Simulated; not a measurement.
# Ir4, a composed functional: a self-consistent calculation at fixed positions

Program: an electronic-structure code (development build), plane waves with its own PAW datasets. The cell is a known structure type with other elements put in, at an estimated volume. It was generated, and needn't be a real material.

## Input

Lengths are in Å, energies in eV and positions fractional. Keys for the starting density, mixing and convergence are left out.

```yaml
crystal:
  lattice:
    - [-3.18901835, 0.0, 0.0]
    - [0.0, -3.90545473, 0.0]
    - [1.59450868, 0.0, 4.80536967]
  atoms:
    - { symbol: Ir, position: [0.11, 0.94, 0.22], spin: 1.0 }
    - { symbol: Ir, position: [0.61, 0.56, 0.22], spin: -1.0 }
    - { symbol: Ir, position: [0.89, 0.06, 0.78], spin: 1.0 }
    - { symbol: Ir, position: [0.39, 0.44, 0.78], spin: -1.0 }
kpoints:
  mp_grid: { grid: [4, 3, 2], shift: [0, 0, 0] }
magnetization:
  spin_polarized: true
scf:
  occupations: { method: fermi_dirac, width: 0.1256 }
hamiltonian:
  pseudopotentials: { kind: paw }
  xc:
    exchange: pbe
    correlation: pbe
    exx: { coeff: 0.48, omega: 0.161 }
basis:
  ecutwfc: 420
```

## Result

The hybrid ran on the mesh above. Its free energy and density were then corrected to a 6×5×4 mesh, by adding the change that a PBE run showed between the two meshes.

- Free energy: -47744.8192 eV per cell, -11936.2048 eV per atom (its zero depends on the PAW datasets)
- Valence electrons: 68
- k-points at the start of the run: 14
- Spin: collinear
- Total spin moment of the cell: about -0.1 μB

Electrons near each atom are the smooth valence density's integral over a sphere (radii in Å: Ir 1.40). The spheres may overlap, only waves up to 11 Å⁻¹ are summed, and the values aren't ionic charges. The spin moments are the program's own, from other spheres that don't overlap.

| Atom | Electrons | Spin moment, μB |
|---|---|---|
| Ir 1 | 17.11 | 0.05 |
| Ir 2 | 17.11 | -0.09 |
| Ir 3 | 17.11 | 0.05 |
| Ir 4 | 17.11 | -0.09 |

Long-wave Fourier components of the smooth valence density, as its integral over the cell times exp(-iG·r), in electrons:

| h k l | d, Å | Re | Im |
|---|---|---|---|
| 0 0 1 | 4.805 | 10.3 | 0.00 |
| 0 1 1 | 3.031 | 14.6 | 0.00 |
| 0 1 -1 | 3.031 | -14.6 | 0.00 |
| 0 0 2 | 2.403 | -28.4 | 0.00 |
| 1 1 -1 | 2.392 | 21.7 | 0.00 |
| 1 -1 -1 | 2.392 | 21.7 | 0.00 |
| 1 1 0 | 2.392 | 21.8 | 0.00 |
| 1 -1 0 | 2.392 | 21.8 | 0.00 |
| 0 1 2 | 2.046 | 3.43 | 0.00 |
| 0 1 -2 | 2.046 | -3.43 | 0.00 |
| 1 1 1 | 1.956 | -9.60 | 0.00 |
| 1 1 -2 | 1.956 | -9.58 | 0.00 |
| 1 -1 1 | 1.956 | -9.60 | 0.00 |
| 1 -1 -2 | 1.956 | -9.59 | 0.00 |

This state isn't known to be the ground state.
